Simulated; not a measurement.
# ZnP2K4, a composed functional: a self-consistent calculation at fixed positions

Program: an electronic-structure code (development build), plane waves with its own PAW datasets. The cell is a slab in vacuum. It was generated, and needn't be a real material.

## Input

Lengths are in Å, energies in eV and positions fractional. Keys for the starting density, mixing and convergence are left out.

```yaml
crystal:
  lattice:
    - [5.826709, 0.0, 0.0]
    - [-2.898011, 4.981368, 0.0]
    - [0.0, 0.0, 24.58533956]
  atoms:
    - { symbol: Zn, position: [0.941409, 0.103193, 0.40207962] }
    - { symbol: P, position: [0.934629, 0.081648, 0.4904156] }
    - { symbol: P, position: [0.583706, 0.404265, 0.6542655] }
    - { symbol: K, position: [0.277755, 0.763343, 0.45710536] }
    - { symbol: K, position: [0.610867, 0.428544, 0.3457345] }
    - { symbol: K, position: [0.900623, 0.103523, 0.62243693] }
    - { symbol: K, position: [0.564638, 0.420449, 0.5324858] }
kpoints:
  mp_grid: { grid: [4, 4, 1], shift: [0.0, 0.5, 0.0] }
magnetization:
  spin_polarized: false
scf:
  occupations: { method: cold, width: 0.017 }
  lower_state_search: "off"
hamiltonian:
  pseudopotentials: { kind: paw }
  xc: { exchange: { slater: 0.32, rpbe: 0.68 }, correlation: lda }
efield:
  axis: 3
  dipole_correction: true
  amplitude: -0.133
basis:
  ecutwfc: 420
```

## Result

- Free energy: -11004.8350 eV per cell, -1572.1193 eV per atom (its zero depends on the PAW datasets)
- Energy extrapolated to zero smearing: -11004.8341 eV per cell
- Valence electrons: 58
- k-points at the start of the run: 8
- Spin: not polarised

Electrons near each atom are the smooth valence density's integral over a sphere (radii in Å: Zn 1.40, P 1.39, K 1.40). The spheres may overlap, only waves up to 11 Å⁻¹ are summed, and the values aren't ionic charges.

| Atom | Electrons |
|---|---|
| Zn 1 | 11.26 |
| P 2 | 4.44 |
| P 3 | 4.01 |
| K 4 | 7.83 |
| K 5 | 7.79 |
| K 6 | 7.82 |
| K 7 | 7.86 |

Long-wave Fourier components of the smooth valence density, as its integral over the cell times exp(-iG·r), in electrons:

| h k l | d, Å | Re | Im |
|---|---|---|---|
| 0 0 1 | 24.585 | -46.1 | -4.71 |
| 0 0 2 | 12.293 | 19.3 | 7.61 |
| 0 0 3 | 8.195 | 4.10 | -7.92 |
| 0 0 4 | 6.146 | -11.8 | 6.17 |
| 1 0 0 | 5.036 | 2.92 | 11.5 |
| 1 -1 0 | 5.023 | 11.6 | 4.21 |
| 0 1 0 | 4.981 | 2.47 | -13.8 |
| 1 0 1 | 4.934 | -4.02 | -8.36 |
| 1 0 -1 | 4.934 | -2.55 | -5.85 |
| 1 -1 1 | 4.921 | -8.56 | -5.17 |
| 1 -1 -1 | 4.921 | -7.85 | -4.52 |
| 0 0 5 | 4.917 | 5.48 | -3.68 |
| 0 1 1 | 4.882 | -2.60 | 9.39 |
| 0 1 -1 | 4.882 | -4.20 | 9.41 |

This state isn't known to be the ground state.
